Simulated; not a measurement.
# Pb4Cu4Y4, BLYP with spin-orbit coupling: a self-consistent calculation at fixed positions

Program: an electronic-structure code (development build), plane waves with its own PAW datasets. The cell is a known structure type with other elements put in, at an estimated volume. It was generated, and needn't be a real material.

## Input

Lengths are in Å, energies in eV and positions fractional. Keys for the starting density, mixing and convergence are left out.

```yaml
crystal:
  lattice:
    - [7.504351, 0.0, 0.0]
    - [0.0, 4.674686, 0.0]
    - [0.0, 0.0, 8.081447]
  atoms:
    - { symbol: Pb, position: [0.3068, 0.25, 0.4128] }
    - { symbol: Pb, position: [0.1932, 0.75, 0.9128] }
    - { symbol: Pb, position: [0.8068, 0.25, 0.0872] }
    - { symbol: Pb, position: [0.6932, 0.75, 0.5872] }
    - { symbol: Cu, position: [0.1985, 0.25, 0.0843] }
    - { symbol: Cu, position: [0.3015, 0.75, 0.5843] }
    - { symbol: Cu, position: [0.6985, 0.25, 0.4157] }
    - { symbol: Cu, position: [0.8015, 0.75, 0.9157] }
    - { symbol: "Y", position: [0.9894, 0.25, 0.7039] }
    - { symbol: "Y", position: [0.5106, 0.75, 0.2039] }
    - { symbol: "Y", position: [0.4894, 0.25, 0.7961] }
    - { symbol: "Y", position: [0.0106, 0.75, 0.2961] }
kpoints:
  mp_grid: { grid: [3, 4, 3], shift: [0.5, 0.5, 0.5] }
magnetization:
  noncollinear: true
  spin_orbit: true
scf:
  occupations: { method: gaussian, width: 0.0541 }
hamiltonian:
  pseudopotentials: { kind: paw_fr }
  xc: blyp
basis:
  ecutwfc: 420
```

## Result

- Free energy: -89885.7543 eV per cell, -7490.4795 eV per atom (its zero depends on the PAW datasets)
- Energy extrapolated to zero smearing: -89885.7542 eV per cell
- Valence electrons: 176
- k-points at the start of the run: 8
- Spin: spinor wavefunctions, with every site's spin moment under 0.01 μB

Electrons near each atom are the smooth valence density's integral over a sphere (radii in Å: Pb 1.40, Cu 1.40, Y 1.40). The spheres may overlap, only waves up to 11 Å⁻¹ are summed, and the values aren't ionic charges.

| Atom | Electrons |
|---|---|
| Pb 1 | 12.31 |
| Pb 2 | 12.31 |
| Pb 3 | 12.31 |
| Pb 4 | 12.31 |
| Cu 5 | 18.48 |
| Cu 6 | 18.48 |
| Cu 7 | 18.48 |
| Cu 8 | 18.48 |
| Y 9 | 8.79 |
| Y 10 | 8.79 |
| Y 11 | 8.79 |
| Y 12 | 8.79 |

Long-wave Fourier components of the smooth valence density, as the integral over the cell of the density times exp(-iG·r), in electrons:

| h k l | d, Å | Re | Im |
|---|---|---|---|
| 1 0 1 | 5.499 | 23.1 | 0.00 |
| 1 0 -1 | 5.499 | 23.1 | 0.00 |
| 0 1 1 | 4.046 | -26.8 | 0.00 |
| 0 1 -1 | 4.046 | 26.8 | 0.00 |
| 0 0 2 | 4.041 | 26.5 | 0.00 |
| 2 0 0 | 3.752 | -53.0 | 0.00 |
| 1 1 1 | 3.562 | -23.3 | 0.00 |
| 1 1 -1 | 3.562 | -23.3 | 0.00 |
| 1 -1 1 | 3.562 | 23.3 | 0.00 |
| 1 -1 -1 | 3.562 | 23.3 | 0.00 |
| 1 0 2 | 3.558 | -21.3 | 0.00 |
| 1 0 -2 | 3.558 | 21.3 | 0.00 |
| 2 0 1 | 3.403 | -10.2 | 0.00 |
| 2 0 -1 | 3.403 | 10.2 | 0.00 |

This state isn't known to be the ground state.
